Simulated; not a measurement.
# YSi2Pt2, PBEsol with spin-orbit coupling: a self-consistent calculation at fixed positions

Program: an electronic-structure code (development build), plane waves with its own PAW datasets. The cell is strained, with displaced atoms. It was generated, and needn't be a real material.

## Input

Lengths are in Å, energies in eV and positions fractional. Keys for the starting density, mixing and convergence are left out.

```yaml
crystal:
  lattice:
    - [-0.004574, 4.13016, -0.07015]
    - [4.219983, -0.004574, -0.09833]
    - [2.223669, 2.145524, -4.999585]
  atoms:
    - { symbol: "Y", position: [0.993293, 0.977237, 0.017856] }
    - { symbol: Si, position: [0.38642, 0.427653, 0.232777] }
    - { symbol: Si, position: [0.6432, 0.619038, 0.731464] }
    - { symbol: Pt, position: [0.790893, 0.239488, 0.497608] }
    - { symbol: Pt, position: [0.274061, 0.758837, 0.527629] }
kpoints:
  mp_grid: { grid: [5, 5, 4], shift: [0.5, 0.5, 0.5] }
magnetization:
  noncollinear: true
  spin_orbit: true
scf:
  occupations: { method: gaussian, width: 0.1795 }
hamiltonian:
  pseudopotentials: { kind: paw_fr }
  xc: pbesol
basis:
  ecutwfc: 420
```

## Result

- Free energy: -29879.0387 eV per cell, -5975.8077 eV per atom (its zero depends on the PAW datasets)
- Energy extrapolated to zero smearing: -29879.0157 eV per cell
- Valence electrons: 55
- k-points at the start of the run: 50
- Spin: spinor wavefunctions, with every site's spin moment under 0.01 μB

Electrons near each atom are the smooth valence density's integral over a sphere (radii in Å: Y 1.40, Si 1.40, Pt 1.40). The spheres may overlap, only waves up to 11 Å⁻¹ are summed, and the values aren't ionic charges.

| Atom | Electrons |
|---|---|
| Y 1 | 8.86 |
| Si 2 | 3.76 |
| Si 3 | 4.14 |
| Pt 4 | 17.33 |
| Pt 5 | 17.34 |

Long-wave Fourier components of the smooth valence density, as its integral over the cell times exp(-iG·r), in electrons:

| h k l | d, Å | Re | Im |
|---|---|---|---|
| 0 0 1 | 4.909 | -21.3 | 1.44 |
| 0 1 1 | 3.942 | 0.57 | 0.61 |
| 1 0 1 | 3.853 | 5.09 | -0.81 |
| 0 1 0 | 3.810 | 5.17 | 1.42 |
| 1 0 0 | 3.760 | 5.46 | 0.24 |
| 1 -1 0 | 2.955 | -13.7 | 4.09 |
| 1 1 1 | 2.945 | -13.4 | 6.01 |
| 0 1 2 | 2.646 | 10.3 | -1.00 |
| 1 0 2 | 2.608 | 2.77 | 0.26 |
| 1 1 2 | 2.591 | 21.1 | -6.57 |
| 1 -1 -1 | 2.541 | 21.5 | -2.29 |
| 0 1 -1 | 2.529 | 5.26 | 0.95 |
| 1 0 -1 | 2.523 | 2.21 | 0.83 |
| 1 -1 1 | 2.522 | 21.5 | -5.99 |

This state isn't known to be the ground state.
